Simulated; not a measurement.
# ClBi2EuO4, PBEsol: a self-consistent calculation at fixed positions

Program: an electronic-structure code (development build), plane waves with its own PAW datasets. The cell is a known structure type with other elements put in, at an estimated volume. It was generated, and needn't be a real material.

## Input

Lengths are in Å, energies in eV and positions fractional. Keys for the starting density, mixing and convergence are left out.

```yaml
crystal:
  lattice:
    - [3.899221, 0.0, 0.0]
    - [0.0, 3.899221, 0.0]
    - [0.0, 0.0, 9.174344]
  atoms:
    - { symbol: Cl, position: [0.0, 0.0, 0.5] }
    - { symbol: Bi, position: [0.5, 0.5, 0.7257] }
    - { symbol: Bi, position: [0.5, 0.5, 0.2743] }
    - { symbol: Eu, position: [0.0, 0.0, 0.0] }
    - { symbol: O, position: [0.5, 0.0, 0.847] }
    - { symbol: O, position: [0.0, 0.5, 0.847] }
    - { symbol: O, position: [0.5, 0.0, 0.153] }
    - { symbol: O, position: [0.0, 0.5, 0.153] }
kpoints:
  mp_grid: { grid: [5, 5, 2], shift: [0.0, 0.0, 0.0] }
magnetization:
  spin_polarized: false
scf:
  occupations: { method: gaussian, width: 0.0873 }
  lower_state_search: "off"
hamiltonian:
  pseudopotentials: { kind: paw }
  xc: pbesol
basis:
  ecutwfc: 420
```

## Result

- Free energy: -36451.2418 eV per cell, -4556.4052 eV per atom (its zero depends on the PAW datasets)
- Energy extrapolated to zero smearing: -36451.1465 eV per cell
- Valence electrons: 78
- k-points at the start of the run: 12
- Spin: not polarised

Electrons near each atom are the smooth valence density's integral over a sphere (radii in Å: Cl 1.28, Bi 1.40, Eu 1.40, O 0.95). The spheres may overlap, only waves up to 11 Å⁻¹ are summed, and the values aren't ionic charges.

| Atom | Electrons |
|---|---|
| Cl 1 | 6.14 |
| Bi 2 | 12.71 |
| Bi 3 | 12.71 |
| Eu 4 | 14.80 |
| O 5 | 5.65 |
| O 6 | 5.65 |
| O 7 | 5.65 |
| O 8 | 5.65 |

Long-wave Fourier components of the smooth valence density, as its integral over the cell times exp(-iG·r), in electrons:

| h k l | d, Å | Re | Im |
|---|---|---|---|
| 0 0 1 | 9.174 | 18.4 | 0.00 |
| 0 0 2 | 4.587 | -10.0 | 0.00 |
| 0 1 0 | 3.899 | -3.10 | 0.00 |
| 1 0 0 | 3.899 | -3.10 | 0.00 |
| 0 1 1 | 3.589 | 9.64 | 0.00 |
| 0 1 -1 | 3.589 | 9.64 | 0.00 |
| 1 0 1 | 3.589 | 9.64 | 0.00 |
| 1 0 -1 | 3.589 | 9.64 | 0.00 |
| 0 0 3 | 3.058 | -4.39 | 0.00 |
| 0 1 2 | 2.971 | 27.8 | 0.00 |
| 0 1 -2 | 2.971 | 27.8 | 0.00 |
| 1 0 2 | 2.971 | 27.8 | 0.00 |
| 1 0 -2 | 2.971 | 27.8 | 0.00 |
| 1 1 0 | 2.757 | 9.21 | 0.00 |

This state isn't known to be the ground state.
